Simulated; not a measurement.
# Ge4Yb2Fe8, PBE: a self-consistent calculation at fixed positions

Program: an electronic-structure code (development build), plane waves with its own PAW datasets. The cell is strained, with displaced atoms. It was generated, and needn't be a real material.

## Input

Lengths are in Å, energies in eV and positions fractional. Keys for the starting density, mixing and convergence are left out.

```yaml
crystal:
  lattice:
    - [7.169266, -0.239217, 0.314138]
    - [-0.239217, 7.500689, 0.05172]
    - [0.168476, 0.027738, 3.891208]
  atoms:
    - { symbol: Ge, position: [0.216567, 0.782768, 0.046047] }
    - { symbol: Ge, position: [0.699019, 0.714676, 0.439898] }
    - { symbol: Ge, position: [0.798152, 0.237988, 0.036535] }
    - { symbol: Ge, position: [0.264982, 0.297263, 0.485302] }
    - { symbol: Yb, position: [0.017629, 0.021364, 0.493316] }
    - { symbol: Yb, position: [0.541234, 0.529115, 0.991892] }
    - { symbol: Fe, position: [0.084557, 0.326219, 0.980863] }
    - { symbol: Fe, position: [0.163667, 0.58098, 0.498217] }
    - { symbol: Fe, position: [0.957044, 0.650648, 0.962213] }
    - { symbol: Fe, position: [0.850845, 0.419883, 0.433004] }
    - { symbol: Fe, position: [0.606862, 0.16856, 0.458859] }
    - { symbol: Fe, position: [0.598196, 0.885295, 0.013049] }
    - { symbol: Fe, position: [0.392294, 0.886632, 0.494521] }
    - { symbol: Fe, position: [0.38678, 0.062347, 0.975199] }
kpoints:
  mp_grid: { grid: [3, 3, 5], shift: [0.0, 0.0, 0.0] }
magnetization:
  spin_polarized: false
scf:
  occupations: { method: fermi_dirac }
  lower_state_search: "off"
hamiltonian:
  pseudopotentials: { kind: paw }
  xc: pbe
basis:
  ecutwfc: 420
```

## Result

- Free energy: -80610.3181 eV per cell, -5757.8799 eV per atom (its zero depends on the PAW datasets)
- Energy extrapolated to zero smearing: -80609.8510 eV per cell
- Valence electrons: 232
- k-points at the start of the run: 23
- Spin: not polarised

Electrons near each atom are the smooth valence density's integral over a sphere (radii in Å: Ge 1.40, Yb 1.40, Fe 1.40). The spheres may overlap, only waves up to 11 Å⁻¹ are summed, and the values aren't ionic charges.

| Atom | Electrons |
|---|---|
| Ge 1 | 13.69 |
| Ge 2 | 13.31 |
| Ge 3 | 13.88 |
| Ge 4 | 13.35 |
| Yb 5 | 22.12 |
| Yb 6 | 22.26 |
| Fe 7 | 16.18 |
| Fe 8 | 15.95 |
| Fe 9 | 15.97 |
| Fe 10 | 16.09 |
| Fe 11 | 15.97 |
| Fe 12 | 16.14 |
| Fe 13 | 16.17 |
| Fe 14 | 16.12 |

Long-wave Fourier components of the smooth valence density, as its integral over the cell times exp(-iG·r), in electrons:

| h k l | d, Å | Re | Im |
|---|---|---|---|
| 0 1 0 | 7.488 | -0.97 | 0.89 |
| 1 0 0 | 7.137 | -1.13 | -3.21 |
| 1 -1 0 | 5.346 | -23.5 | 0.37 |
| 1 1 0 | 5.004 | -12.0 | -22.5 |
| 0 0 1 | 3.880 | 1.01 | -14.3 |
| 0 2 0 | 3.744 | 3.53 | -3.74 |
| 2 0 0 | 3.569 | 14.7 | -18.8 |
| 1 0 1 | 3.541 | -7.57 | 7.20 |
| 0 1 1 | 3.471 | -15.1 | 9.91 |
| 0 1 -1 | 3.419 | -12.2 | 9.79 |
| 1 -2 0 | 3.409 | -16.2 | -2.32 |
| 2 -1 0 | 3.308 | 2.26 | 6.35 |
| 1 0 -1 | 3.290 | -25.4 | 3.83 |
| 1 2 0 | 3.229 | 1.63 | -9.59 |

This state isn't known to be the ground state.
